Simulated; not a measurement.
# Ti6Cl4Al2, a composed functional: a self-consistent calculation at fixed positions

Program: an electronic-structure code (development build), plane waves with its own PAW datasets. The cell is a known structure type with other elements put in, at an estimated volume. It was generated, and needn't be a real material.

## Input

Lengths are in Å, energies in eV and positions fractional. Keys for the starting density, mixing and convergence are left out.

```yaml
crystal:
  lattice:
    - [1.783351, 3.088855, 0.0]
    - [-1.783351, 3.088855, 0.0]
    - [0.0, 0.0, 21.746206]
  atoms:
    - { symbol: Ti, position: [0.0, 0.0, 0.0] }
    - { symbol: Ti, position: [0.0, 0.0, 0.5] }
    - { symbol: Cl, position: [0.3333, 0.3334, 0.5701] }
    - { symbol: Cl, position: [0.6666, 0.6667, 0.0701] }
    - { symbol: Cl, position: [0.3333, 0.3334, 0.9299] }
    - { symbol: Cl, position: [0.6667, 0.6667, 0.4299] }
    - { symbol: Ti, position: [0.3333, 0.3334, 0.129] }
    - { symbol: Ti, position: [0.6666, 0.6667, 0.629] }
    - { symbol: Ti, position: [0.3333, 0.3334, 0.371] }
    - { symbol: Ti, position: [0.6667, 0.6667, 0.871] }
    - { symbol: Al, position: [0.0, 0.0, 0.25] }
    - { symbol: Al, position: [0.0, 0.0, 0.75] }
kpoints:
  mp_grid: { grid: [6, 6, 1], shift: [0.0, 0.0, 0.0] }
magnetization:
  spin_polarized: false
scf:
  occupations: { method: fermi_dirac }
  lower_state_search: "off"
hamiltonian:
  pseudopotentials: { kind: paw }
  xc:
    exchange: { pbe: { weight: 1.0, kappa: 1.078, mu: 0.2674 } }
    correlation: { pbe: { weight: 1.0, beta: 0.0377 } }
basis:
  ecutwfc: 420
```

## Result

- Free energy: -20616.0898 eV per cell, -1718.0075 eV per atom (its zero depends on the PAW datasets)
- Energy extrapolated to zero smearing: -20615.8536 eV per cell
- Valence electrons: 106
- k-points at the start of the run: 13
- Spin: not polarised

Electrons near each atom are the smooth valence density's integral over a sphere (radii in Å: Ti 1.40, Cl 1.28, Al 1.40). The spheres may overlap, only waves up to 11 Å⁻¹ are summed, and the values aren't ionic charges.

| Atom | Electrons |
|---|---|
| Ti 1 | 10.93 |
| Ti 2 | 10.93 |
| Cl 3 | 6.54 |
| Cl 4 | 6.54 |
| Cl 5 | 6.54 |
| Cl 6 | 6.54 |
| Ti 7 | 10.82 |
| Ti 8 | 10.82 |
| Ti 9 | 10.82 |
| Ti 10 | 10.82 |
| Al 11 | 1.64 |
| Al 12 | 1.64 |

Long-wave Fourier components of the smooth valence density, as its integral over the cell times exp(-iG·r), in electrons:

| h k l | d, Å | Re | Im |
|---|---|---|---|
| 0 0 2 | 10.873 | 32.0 | 0.00 |
| 0 0 4 | 5.437 | -20.5 | 0.00 |
| 0 0 6 | 3.624 | 5.07 | 0.00 |
| 1 0 0 | 3.089 | -5.92 | 0.00 |
| 1 1 0 | 3.089 | -5.92 | 0.00 |
| 0 1 0 | 3.089 | -5.93 | 0.01 |
| 1 0 1 | 3.058 | -13.4 | 0.00 |
| 1 0 -1 | 3.058 | 13.4 | 0.00 |
| 1 1 1 | 3.058 | 13.4 | 0.00 |
| 1 1 -1 | 3.058 | -13.4 | 0.00 |
| 0 1 1 | 3.058 | -13.4 | 0.00 |
| 0 1 -1 | 3.058 | 13.4 | 0.00 |
| 1 0 2 | 2.971 | 10.0 | 0.00 |
| 1 0 -2 | 2.971 | 10.0 | -0.01 |

This state isn't known to be the ground state.
